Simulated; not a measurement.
# Cl8Pd2Ag4, PBE: a self-consistent calculation at fixed positions

Program: an electronic-structure code (development build), plane waves with its own PAW datasets. The cell is strained, with displaced atoms. It was generated, and needn't be a real material.

## Input

Lengths are in Å, energies in eV and positions fractional. Keys for the starting density, mixing and convergence are left out.

```yaml
crystal:
  lattice:
    - [5.227227, 3.982507, -0.04135]
    - [5.327452, -4.108091, 0.143197]
    - [-0.081554, 0.185165, -8.373868]
  atoms:
    - { symbol: Cl, position: [0.770676, 0.779697, 0.990456] }
    - { symbol: Cl, position: [0.756021, 0.691291, 0.48175] }
    - { symbol: Cl, position: [0.219813, 0.234551, 0.996328] }
    - { symbol: Cl, position: [0.298333, 0.276043, 0.493566] }
    - { symbol: Pd, position: [0.976352, 0.019197, 0.013916] }
    - { symbol: Pd, position: [0.488234, 0.511949, 0.492222] }
    - { symbol: Ag, position: [0.986563, 0.514864, 0.736542] }
    - { symbol: Ag, position: [0.493233, 0.973075, 0.249991] }
    - { symbol: Ag, position: [0.006444, 0.471105, 0.235422] }
    - { symbol: Ag, position: [0.467493, 0.00395, 0.730687] }
    - { symbol: Cl, position: [0.838499, 0.208198, 0.797529] }
    - { symbol: Cl, position: [0.685766, 0.320998, 0.282071] }
    - { symbol: Cl, position: [0.196875, 0.803231, 0.200561] }
    - { symbol: Cl, position: [0.306143, 0.671794, 0.678765] }
kpoints:
  mp_grid: { grid: [3, 3, 2], shift: [0.0, 0.0, 0.5] }
magnetization:
  spin_polarized: false
scf:
  occupations: { method: fermi_dirac }
  lower_state_search: "off"
hamiltonian:
  pseudopotentials: { kind: paw }
  xc: pbe
basis:
  ecutwfc: 420
```

## Result

- Free energy: -52949.1591 eV per cell, -3782.0828 eV per atom (its zero depends on the PAW datasets)
- Energy extrapolated to zero smearing: -52949.1546 eV per cell
- Valence electrons: 168
- k-points at the start of the run: 9
- Spin: not polarised

Electrons near each atom are the smooth valence density's integral over a sphere (radii in Å: Cl 1.28, Pd 1.40, Ag 1.40). The spheres may overlap, only waves up to 11 Å⁻¹ are summed, and the values aren't ionic charges.

| Atom | Electrons |
|---|---|
| Cl 1 | 6.18 |
| Cl 2 | 6.20 |
| Cl 3 | 6.17 |
| Cl 4 | 6.24 |
| Pd 5 | 17.22 |
| Pd 6 | 17.70 |
| Ag 7 | 17.86 |
| Ag 8 | 17.81 |
| Ag 9 | 17.85 |
| Ag 10 | 17.75 |
| Cl 11 | 6.22 |
| Cl 12 | 6.24 |
| Cl 13 | 6.19 |
| Cl 14 | 6.47 |

Long-wave Fourier components of the smooth valence density, as its integral over the cell times exp(-iG·r), in electrons:

| h k l | d, Å | Re | Im |
|---|---|---|---|
| 0 0 1 | 8.366 | -2.22 | -3.38 |
| 0 1 0 | 6.491 | -3.34 | -0.44 |
| 1 0 0 | 6.344 | 1.24 | -2.57 |
| 1 1 0 | 5.276 | -32.7 | -8.34 |
| 0 1 -1 | 5.250 | 35.8 | -3.46 |
| 1 0 1 | 5.114 | 39.0 | 5.83 |
| 0 1 1 | 5.015 | 34.4 | -4.83 |
| 1 0 -1 | 4.998 | 36.5 | 2.94 |
| 1 1 -1 | 4.500 | 3.50 | 1.75 |
| 1 1 1 | 4.426 | -1.30 | -3.08 |
| 0 0 2 | 4.183 | -28.0 | -9.71 |
| 1 -1 0 | 4.041 | -26.3 | 3.55 |
| 1 -1 1 | 3.704 | 0.42 | 3.66 |
| 0 1 -2 | 3.594 | -8.02 | 1.21 |

This state isn't known to be the ground state.
